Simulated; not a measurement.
# GdBr2, a composed functional: a self-consistent calculation at fixed positions

Program: an electronic-structure code (development build), plane waves with its own PAW datasets. The cell is a known structure type with other elements put in, at an estimated volume. It was generated, and needn't be a real material.

## Input

Lengths are in Å, energies in eV and positions fractional. Keys for the starting density, mixing and convergence are left out.

```yaml
crystal:
  lattice:
    - [0.0, 3.454265, 3.454265]
    - [3.454265, 0.0, 3.454265]
    - [3.454265, 3.454265, 0.0]
  atoms:
    - { symbol: Gd, position: [0.0, 0.0, 0.0] }
    - { symbol: Br, position: [0.25, 0.25, 0.25] }
    - { symbol: Br, position: [0.75, 0.75, 0.75] }
kpoints:
  mp_grid: { grid: [3, 3, 3], shift: [0, 0, 0] }
magnetization:
  spin_polarized: false
scf:
  occupations: { method: fermi_dirac }
hamiltonian:
  pseudopotentials: { kind: paw }
  xc: { preset: r2scan0, exx: 0.086 }
basis:
  ecutwfc: 500
```

## Result

The hybrid ran on the mesh above. Its free energy and density were then corrected to a 5×5×5 mesh, by adding the change that an r2SCAN run showed between the two meshes.

- Free energy: -14928.8139 eV per cell, -4976.2713 eV per atom (its zero depends on the PAW datasets)
- Valence electrons: 32
- Spin: not polarised

Electrons near each atom are the smooth valence density's integral over a sphere (radii in Å: Gd 1.40, Br 1.40). The spheres may overlap, only waves up to 11 Å⁻¹ are summed, and the values aren't ionic charges.

| Atom | Electrons |
|---|---|
| Gd 1 | 15.91 |
| Br 2 | 6.25 |
| Br 3 | 6.25 |

Long-wave Fourier components of the smooth valence density, as its integral over the cell times exp(-iG·r), in electrons:

| h k l | d, Å | Re | Im |
|---|---|---|---|
| 0 0 1 | 3.989 | 12.9 | 0.00 |
| 0 1 0 | 3.989 | 12.9 | 0.00 |
| 1 0 0 | 3.989 | 12.9 | 0.00 |
| 1 1 1 | 3.989 | 12.9 | 0.00 |
| 0 1 1 | 3.454 | 4.53 | 0.00 |
| 1 0 1 | 3.454 | 4.53 | 0.00 |
| 1 1 0 | 3.454 | 4.53 | 0.00 |
| 0 1 -1 | 2.442 | 12.4 | 0.00 |
| 1 0 -1 | 2.442 | 12.4 | 0.00 |
| 1 1 2 | 2.442 | 12.4 | 0.00 |
| 1 -1 0 | 2.442 | 12.4 | 0.00 |
| 1 2 1 | 2.442 | 12.4 | 0.00 |
| 2 1 1 | 2.442 | 12.4 | 0.00 |
| 0 1 2 | 2.083 | 7.18 | 0.00 |

This state isn't known to be the ground state.
